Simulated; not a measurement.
# Ba2Ni2F8, PBE: a self-consistent calculation at fixed positions

Program: an electronic-structure code (development build), plane waves with its own PAW datasets. The cell is strained, with displaced atoms. It was generated, and needn't be a real material.

## Input

Lengths are in Å, energies in eV and positions fractional. Keys for the starting density, mixing and convergence are left out.

```yaml
crystal:
  lattice:
    - [4.171243, -0.026068, -0.012397]
    - [2.131037, -7.273634, -0.021661]
    - [0.017312, -0.012393, -5.84526]
  atoms:
    - { symbol: Ba, position: [0.141814, 0.709304, 0.251135] }
    - { symbol: Ba, position: [0.845851, 0.288402, 0.740152] }
    - { symbol: Ni, position: [0.407518, 0.17167, 0.281925] }
    - { symbol: Ni, position: [0.579559, 0.8276, 0.778594] }
    - { symbol: F, position: [0.307512, 0.394553, 0.479555] }
    - { symbol: F, position: [0.714044, 0.601822, 0.984004] }
    - { symbol: F, position: [0.340178, 0.337502, 0.011085] }
    - { symbol: F, position: [0.655591, 0.672489, 0.517257] }
    - { symbol: F, position: [0.521097, 0.952323, 0.097699] }
    - { symbol: F, position: [0.468683, 0.047552, 0.592459] }
    - { symbol: F, position: [0.908626, 0.158636, 0.282392] }
    - { symbol: F, position: [0.069575, 0.838918, 0.783247] }
kpoints:
  mp_grid: { grid: [5, 3, 3], shift: [0.5, 0.5, 0.0] }
magnetization:
  spin_polarized: false
scf:
  occupations: { method: fermi_dirac }
  lower_state_search: "off"
hamiltonian:
  pseudopotentials: { kind: paw }
  xc: pbe
basis:
  ecutwfc: 420
```

## Result

- Free energy: -30055.4169 eV per cell, -2504.6181 eV per atom (its zero depends on the PAW datasets)
- Energy extrapolated to zero smearing: -30055.3085 eV per cell
- Valence electrons: 112
- k-points at the start of the run: 23
- Spin: not polarised

Electrons near each atom are the smooth valence density's integral over a sphere (radii in Å: Ba 1.40, Ni 1.38, F 0.96). The spheres may overlap, only waves up to 11 Å⁻¹ are summed, and the values aren't ionic charges.

| Atom | Electrons |
|---|---|
| Ba 1 | 7.33 |
| Ba 2 | 7.33 |
| Ni 3 | 17.74 |
| Ni 4 | 17.77 |
| F 5 | 6.72 |
| F 6 | 6.70 |
| F 7 | 6.71 |
| F 8 | 6.73 |
| F 9 | 6.70 |
| F 10 | 6.71 |
| F 11 | 6.68 |
| F 12 | 6.68 |

Long-wave Fourier components of the smooth valence density, as its integral over the cell times exp(-iG·r), in electrons:

| h k l | d, Å | Re | Im |
|---|---|---|---|
| 0 1 0 | 7.260 | 14.6 | 0.16 |
| 0 0 1 | 5.845 | -0.84 | -0.07 |
| 0 1 1 | 4.562 | -26.4 | 7.30 |
| 0 1 -1 | 4.544 | 25.1 | 7.61 |
| 1 1 0 | 4.022 | -30.5 | -0.02 |
| 1 0 0 | 3.996 | -31.1 | -0.31 |
| 0 2 0 | 3.630 | -22.5 | 0.20 |
| 1 1 1 | 3.324 | 16.2 | -2.76 |
| 1 0 1 | 3.305 | -15.3 | 3.99 |
| 1 1 -1 | 3.303 | -16.5 | -3.59 |
| 1 0 -1 | 3.292 | 17.2 | 4.62 |
| 1 2 0 | 3.179 | 5.93 | -1.57 |
| 1 -1 0 | 3.140 | 5.51 | -0.66 |
| 0 2 1 | 3.090 | -28.9 | 9.74 |

This state isn't known to be the ground state.
